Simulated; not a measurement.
# In3Rh3Sm3, PBE +U: a self-consistent calculation at fixed positions

Program: an electronic-structure code (development build), plane waves with its own PAW datasets. The cell matches entry 1534768 of the Crystallography Open Database, at 0.962 times its volume per atom.

## Input

Lengths are in Å, energies in eV and positions fractional. Keys for the starting density, mixing and convergence are left out.

```yaml
crystal:
  lattice:
    - [7.41189742, 0.0, 0.0]
    - [-3.70594871, 6.41888695, 0.0]
    - [0.0, 0.0, 3.92363797]
  atoms:
    - { symbol: In, position: [0.74758, 0.0, 0.0] }
    - { symbol: In, position: [0.25242, 0.25242, 0.0] }
    - { symbol: In, position: [0.0, 0.74758, 0.0] }
    - { symbol: Rh, position: [0.0, 0.0, 0.5], spin: 1.0 }
    - { symbol: Rh, position: [0.3333, 0.6667, 0.0], spin: -1.0 }
    - { symbol: Rh, position: [0.6667, 0.3333, 0.0], spin: 1.0 }
    - { symbol: Sm, position: [0.40915, 0.0, 0.5], spin: -5.0 }
    - { symbol: Sm, position: [0.59085, 0.59085, 0.5], spin: 5.0 }
    - { symbol: Sm, position: [0.0, 0.40915, 0.5], spin: -5.0 }
kpoints:
  mp_grid: { grid: [3, 3, 5], shift: [0.0, 0.0, 0.0] }
magnetization:
  spin_polarized: true
scf:
  occupations: { method: fermi_dirac }
hamiltonian:
  pseudopotentials: { kind: paw }
  xc: pbe
  hubbard:
    projectors: all-electron-ortho-atomic
    sites: [{ species: Sm, l: f, u: 3.32, j: 0.66 }]
basis:
  ecutwfc: 420
```

## Result

- Free energy: -60739.4963 eV per cell, -6748.8329 eV per atom (its zero depends on the PAW datasets)
- Energy extrapolated to zero smearing: -60739.3209 eV per cell
- Valence electrons: 138
- k-points at the start of the run: 15
- Spin: collinear
- Total spin moment of the cell: about -5.7 μB

Electrons near each atom are the smooth valence density's integral over a sphere (radii in Å: In 1.40, Rh 1.40, Sm 1.40). The spheres may overlap, only waves up to 11 Å⁻¹ are summed, and the values aren't ionic charges. The spin moments are the program's own, from other spheres that don't overlap.

| Atom | Electrons | Spin moment, μB |
|---|---|---|
| In 1 | 11.68 | 0.00 |
| In 2 | 11.68 | -0.01 |
| In 3 | 11.68 | -0.01 |
| Rh 4 | 16.44 | -0.01 |
| Rh 5 | 16.34 | 0.03 |
| Rh 6 | 16.34 | 0.03 |
| Sm 7 | 13.82 | -5.41 |
| Sm 8 | 13.82 | 5.40 |
| Sm 9 | 13.82 | -5.42 |

Long-wave Fourier components of the smooth valence density, as its integral over the cell times exp(-iG·r), in electrons:

| h k l | d, Å | Re | Im |
|---|---|---|---|
| 1 0 0 | 6.419 | 1.67 | 0.00 |
| 1 -1 0 | 6.419 | 1.65 | 0.00 |
| 0 1 0 | 6.419 | 1.67 | 0.00 |
| 0 0 1 | 3.924 | 8.16 | 0.00 |
| 2 -1 0 | 3.706 | 15.2 | 2.61 |
| 1 1 0 | 3.706 | 15.2 | -2.61 |
| 1 -2 0 | 3.706 | 15.2 | -2.61 |
| 1 0 1 | 3.348 | -8.92 | 0.00 |
| 1 0 -1 | 3.348 | -8.92 | 0.00 |
| 1 -1 1 | 3.348 | -8.93 | 0.00 |
| 1 -1 -1 | 3.348 | -8.93 | 0.00 |
| 0 1 1 | 3.348 | -8.92 | 0.00 |
| 0 1 -1 | 3.348 | -8.92 | 0.00 |
| 2 0 0 | 3.209 | 8.95 | 0.00 |

A later search on this cell and these settings reached a lower state, so the state above isn't the ground state. An open f shell has many self-consistent states, and a run often ends in a higher one.
